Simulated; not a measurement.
# Nb4Co4Si4, PBE: a self-consistent calculation at fixed positions

Program: an electronic-structure code (development build), plane waves with its own PAW datasets. The cell is a known structure type with other elements put in, then strained and with its atoms displaced. It was generated, and needn't be a real material.

## Input

Lengths are in Å, energies in eV and positions fractional. Keys for the starting density, mixing and convergence are left out.

```yaml
crystal:
  lattice:
    - [6.006966, -0.04265, 0.021628]
    - [-0.025764, 3.615685, -0.009078]
    - [0.024906, -0.017306, 6.935171]
  atoms:
    - { symbol: Nb, position: [0.031259, 0.232558, 0.824286] }
    - { symbol: Nb, position: [0.463675, 0.738192, 0.329884] }
    - { symbol: Nb, position: [0.545634, 0.268913, 0.648136] }
    - { symbol: Nb, position: [0.970212, 0.740365, 0.201678] }
    - { symbol: Co, position: [0.079852, 0.254964, 0.460886] }
    - { symbol: Co, position: [0.336591, 0.718618, 0.952053] }
    - { symbol: Co, position: [0.670042, 0.201937, 0.045189] }
    - { symbol: Co, position: [0.848839, 0.727352, 0.565334] }
    - { symbol: Si, position: [0.256834, 0.334844, 0.170421] }
    - { symbol: Si, position: [0.258683, 0.755158, 0.60921] }
    - { symbol: Si, position: [0.78455, 0.211396, 0.374789] }
    - { symbol: Si, position: [0.699751, 0.754253, 0.881973] }
kpoints:
  mp_grid: { grid: [3, 5, 3], shift: [0.5, 0.5, 0.0] }
magnetization:
  spin_polarized: false
scf:
  occupations: { method: fermi_dirac }
  lower_state_search: "off"
hamiltonian:
  pseudopotentials: { kind: paw }
  xc: pbe
basis:
  ecutwfc: 420
```

## Result

- Free energy: -41259.4041 eV per cell, -3438.2837 eV per atom (its zero depends on the PAW datasets)
- Energy extrapolated to zero smearing: -41259.2760 eV per cell
- Valence electrons: 136
- k-points at the start of the run: 23
- Spin: not polarised

Electrons near each atom are the smooth valence density's integral over a sphere (radii in Å: Nb 1.40, Co 1.39, Si 1.40). The spheres may overlap, only waves up to 11 Å⁻¹ are summed, and the values aren't ionic charges.

| Atom | Electrons |
|---|---|
| Nb 1 | 11.45 |
| Nb 2 | 11.90 |
| Nb 3 | 11.75 |
| Nb 4 | 11.85 |
| Co 5 | 17.93 |
| Co 6 | 17.27 |
| Co 7 | 17.40 |
| Co 8 | 17.60 |
| Si 9 | 4.55 |
| Si 10 | 4.27 |
| Si 11 | 5.22 |
| Si 12 | 4.54 |

Long-wave Fourier components of the smooth valence density, as the integral over the cell of the density times exp(-iG·r), in electrons:

| h k l | d, Å | Re | Im |
|---|---|---|---|
| 0 0 1 | 6.935 | -4.15 | 0.28 |
| 1 0 0 | 6.006 | 6.93 | 5.87 |
| 1 0 1 | 4.556 | -18.7 | -4.61 |
| 1 0 -1 | 4.524 | -18.1 | -3.29 |
| 0 1 0 | 3.615 | -2.56 | 0.63 |
| 0 0 2 | 3.467 | 25.8 | -1.85 |
| 0 1 -1 | 3.212 | -2.57 | 2.29 |
| 0 1 1 | 3.199 | 10.2 | 0.05 |
| 1 -1 0 | 3.117 | -6.38 | 10.2 |
| 1 1 0 | 3.078 | 5.92 | -0.37 |
| 1 0 2 | 3.012 | 23.4 | 4.24 |
| 2 0 0 | 3.003 | 10.3 | 1.14 |
| 1 0 -2 | 2.994 | -23.0 | 1.08 |
| 1 -1 1 | 2.852 | -26.5 | 8.18 |

This state isn't known to be the ground state. Spin polarisation was switched off, and a magnetic state may lie much lower.
